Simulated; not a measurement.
# Cs2Gd2Zn2Se6, PBE: a self-consistent calculation at fixed positions

Program: an electronic-structure code (development build), plane waves with its own PAW datasets. The cell is a slab in vacuum. It was generated, and needn't be a real material.

## Input

Lengths are in Å, energies in eV and positions fractional. Keys for the starting density, mixing and convergence are left out.

```yaml
crystal:
  lattice:
    - [8.136896, 0.0, 0.0]
    - [0.585238, -11.908783, 0.0]
    - [0.0, 0.0, 10.929692]
  atoms:
    - { symbol: Cs, position: [0.50138, 0.746026, 0.02792] }
    - { symbol: Cs, position: [0.483093, 0.23478, 0.02941] }
    - { symbol: Gd, position: [0.987498, 0.998147, 0.017629] }
    - { symbol: Gd, position: [0.953559, 0.425756, 0.225303] }
    - { symbol: Zn, position: [0.030636, 0.725244, 0.136876] }
    - { symbol: Zn, position: [0.82786, 0.15328, 0.291843] }
    - { symbol: Se, position: [0.193044, 0.851058, 0.227107] }
    - { symbol: Se, position: [0.663969, 0.317346, 0.325506] }
    - { symbol: Se, position: [0.707572, 0.986649, 0.190129] }
    - { symbol: Se, position: [0.224153, 0.53176, 0.090258] }
    - { symbol: Se, position: [0.821084, 0.63922, 0.274213] }
    - { symbol: Se, position: [0.070418, 0.195254, 0.134616] }
kpoints:
  mp_grid: { grid: [3, 2, 1], shift: [0.5, 0.0, 0.0] }
magnetization:
  spin_polarized: false
scf:
  occupations: { method: fermi_dirac }
  lower_state_search: "off"
hamiltonian:
  pseudopotentials: { kind: paw }
  xc: pbe
basis:
  ecutwfc: 420
```

## Result

- Free energy: -69452.6143 eV per cell, -5787.7179 eV per atom (its zero depends on the PAW datasets)
- Energy extrapolated to zero smearing: -69451.6750 eV per cell
- Valence electrons: 174
- k-points at the start of the run: 4
- Spin: not polarised

Electrons near each atom are the smooth valence density's integral over a sphere (radii in Å: Cs 1.40, Gd 1.40, Zn 1.40, Se 1.40). The spheres may overlap, only waves up to 11 Å⁻¹ are summed, and the values aren't ionic charges.

| Atom | Electrons |
|---|---|
| Cs 1 | 6.66 |
| Cs 2 | 6.67 |
| Gd 3 | 15.80 |
| Gd 4 | 15.74 |
| Zn 5 | 11.18 |
| Zn 6 | 11.13 |
| Se 7 | 14.91 |
| Se 8 | 14.95 |
| Se 9 | 14.90 |
| Se 10 | 14.85 |
| Se 11 | 14.92 |
| Se 12 | 14.99 |

Long-wave Fourier components of the smooth valence density, as its integral over the cell times exp(-iG·r), in electrons:

| h k l | d, Å | Re | Im |
|---|---|---|---|
| 0 1 0 | 11.909 | 5.38 | -5.40 |
| 0 0 1 | 10.930 | 61.6 | -121 |
| 1 0 0 | 8.127 | 49.4 | 18.6 |
| 0 1 1 | 8.052 | 9.26 | 12.0 |
| 0 1 -1 | 8.052 | 17.7 | 4.91 |
| 1 1 0 | 6.872 | 22.9 | 10.9 |
| 1 -1 0 | 6.564 | -16.1 | 4.06 |
| 1 0 1 | 6.522 | 46.3 | -63.0 |
| 1 0 -1 | 6.522 | -0.83 | 15.3 |
| 0 2 0 | 5.954 | -2.71 | -4.55 |
| 1 1 1 | 5.817 | 7.64 | 4.42 |
| 1 1 -1 | 5.817 | 1.63 | 21.7 |
| 1 -1 1 | 5.628 | 11.4 | 48.3 |
| 1 -1 -1 | 5.628 | 18.0 | -4.97 |

This state isn't known to be the ground state.
